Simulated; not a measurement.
# Ge5ZrCo6, LDA: a self-consistent calculation at fixed positions

Program: an electronic-structure code (development build), plane waves with its own PAW datasets. The cell is a crystal's, with a point defect. It was generated, and needn't be a real material.

## Input

Lengths are in Å, energies in eV and positions fractional. Keys for the starting density, mixing and convergence are left out.

```yaml
crystal:
  lattice:
    - [2.438788, 4.311321, -0.042395]
    - [-2.515293, 4.355491, 0.042695]
    - [-0.131276, 0.000267, 7.727664]
  atoms:
    - { symbol: Ge, position: [0.3002, 0.313588, 0.020373] }
    - { symbol: Ge, position: [0.697347, 0.700319, 0.993931] }
    - { symbol: Ge, position: [0.006311, 0.998676, 0.358061] }
    - { symbol: Ge, position: [0.984816, 0.01443, 0.677507] }
    - { symbol: Zr, position: [0.999159, 0.958932, 0.021202] }
    - { symbol: Co, position: [0.447534, 0.533583, 0.271093] }
    - { symbol: Co, position: [0.470702, 0.061507, 0.221788] }
    - { symbol: Co, position: [0.040853, 0.466352, 0.26918] }
    - { symbol: Co, position: [0.999094, 0.478926, 0.743347] }
    - { symbol: Co, position: [0.525168, 0.004789, 0.732792] }
    - { symbol: Co, position: [0.491875, 0.500158, 0.757042] }
    - { symbol: Ge, position: [0.668066, 0.693435, 0.502516] }
kpoints:
  mp_grid: { grid: [4, 4, 3], shift: [0.5, 0.5, 0.5] }
magnetization:
  spin_polarized: false
scf:
  occupations: { method: fermi_dirac, width: 0.0906 }
  lower_state_search: "off"
hamiltonian:
  pseudopotentials: { kind: paw }
  xc: lda
basis:
  ecutwfc: 420
```

## Result

- Free energy: -55532.0623 eV per cell, -4627.6719 eV per atom (its zero depends on the PAW datasets)
- Energy extrapolated to zero smearing: -55531.8989 eV per cell
- Valence electrons: 184
- k-points at the start of the run: 24
- Spin: not polarised

Electrons near each atom are the smooth valence density's integral over a sphere (radii in Å: Ge 1.40, Zr 1.40, Co 1.39). The spheres may overlap, only waves up to 11 Å⁻¹ are summed, and the values aren't ionic charges.

| Atom | Electrons |
|---|---|
| Ge 1 | 14.21 |
| Ge 2 | 13.51 |
| Ge 3 | 13.20 |
| Ge 4 | 13.31 |
| Zr 5 | 10.29 |
| Co 6 | 16.98 |
| Co 7 | 17.77 |
| Co 8 | 17.29 |
| Co 9 | 17.08 |
| Co 10 | 17.12 |
| Co 11 | 16.90 |
| Ge 12 | 13.27 |

Long-wave Fourier components of the smooth valence density, as its integral over the cell times exp(-iG·r), in electrons:

| h k l | d, Å | Re | Im |
|---|---|---|---|
| 0 0 1 | 7.724 | 6.53 | -0.40 |
| 1 1 0 | 4.333 | -22.9 | 0.62 |
| 0 1 0 | 4.332 | -10.6 | 4.36 |
| 1 0 0 | 4.267 | -10.2 | 1.04 |
| 0 0 2 | 3.862 | -51.5 | -3.13 |
| 0 1 1 | 3.827 | -7.54 | -7.20 |
| 1 0 -1 | 3.782 | 7.57 | -9.22 |
| 1 1 -1 | 3.780 | -19.1 | 9.99 |
| 1 1 1 | 3.778 | -9.28 | 12.0 |
| 0 1 -1 | 3.732 | -0.38 | -9.31 |
| 1 0 1 | 3.689 | -22.8 | -9.09 |
| 0 1 2 | 2.926 | 8.03 | 6.04 |
| 1 0 -2 | 2.906 | 10.3 | 10.2 |
| 1 1 -2 | 2.884 | -3.04 | -21.9 |

This state isn't known to be the ground state.
